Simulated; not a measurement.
# Ga2ErOs2, PBE: a self-consistent calculation at fixed positions

Program: an electronic-structure code (development build), plane waves with its own PAW datasets. The cell is a known structure type with other elements put in, at an estimated volume. It was generated, and needn't be a real material.

## Input

Lengths are in Å, energies in eV and positions fractional. Keys for the starting density, mixing and convergence are left out.

```yaml
crystal:
  lattice:
    - [0.0, 4.19658112, 0.0]
    - [4.19658112, 0.0, 0.0]
    - [2.09829056, 2.09829056, -4.91305533]
  atoms:
    - { symbol: Ga, position: [0.375, 0.375, 0.25] }
    - { symbol: Ga, position: [0.625, 0.625, 0.75] }
    - { symbol: Er, position: [0.0, 0.0, 0.0] }
    - { symbol: Os, position: [0.75, 0.25, 0.5] }
    - { symbol: Os, position: [0.25, 0.75, 0.5] }
kpoints:
  mp_grid: { grid: [5, 5, 4], shift: [0.5, 0.5, 0.0] }
magnetization:
  spin_polarized: false
scf:
  occupations: { method: fermi_dirac, width: 0.0281 }
  lower_state_search: "off"
hamiltonian:
  pseudopotentials: { kind: paw }
  xc: pbe
basis:
  ecutwfc: 420
```

## Result

- Free energy: -42421.0803 eV per cell, -8484.2161 eV per atom (its zero depends on the PAW datasets)
- Energy extrapolated to zero smearing: -42421.0366 eV per cell
- Valence electrons: 80
- k-points at the start of the run: 33
- Spin: not polarised

Electrons near each atom are the smooth valence density's integral over a sphere (radii in Å: Ga 1.40, Er 1.40, Os 1.40). The spheres may overlap, only waves up to 11 Å⁻¹ are summed, and the values aren't ionic charges.

| Atom | Electrons |
|---|---|
| Ga 1 | 12.85 |
| Ga 2 | 12.85 |
| Er 3 | 19.97 |
| Os 4 | 15.03 |
| Os 5 | 15.03 |

Long-wave Fourier components of the smooth valence density, as its integral over the cell times exp(-iG·r), in electrons:

| h k l | d, Å | Re | Im |
|---|---|---|---|
| 0 0 1 | 4.913 | -7.37 | 0.00 |
| 0 1 0 | 3.859 | 2.19 | 0.00 |
| 0 1 1 | 3.859 | 2.19 | 0.00 |
| 1 0 0 | 3.859 | 2.19 | 0.00 |
| 1 0 1 | 3.859 | 2.19 | 0.00 |
| 1 1 1 | 2.967 | 14.6 | 0.00 |
| 1 -1 0 | 2.967 | 14.6 | 0.00 |
| 0 1 2 | 2.582 | 24.8 | 0.00 |
| 0 1 -1 | 2.582 | 24.8 | 0.00 |
| 1 0 2 | 2.582 | 24.8 | 0.00 |
| 1 0 -1 | 2.582 | 24.8 | 0.00 |
| 1 1 0 | 2.540 | 27.8 | 0.00 |
| 1 1 2 | 2.540 | 27.8 | 0.00 |
| 1 -1 1 | 2.540 | 27.8 | 0.00 |

This state isn't known to be the ground state.
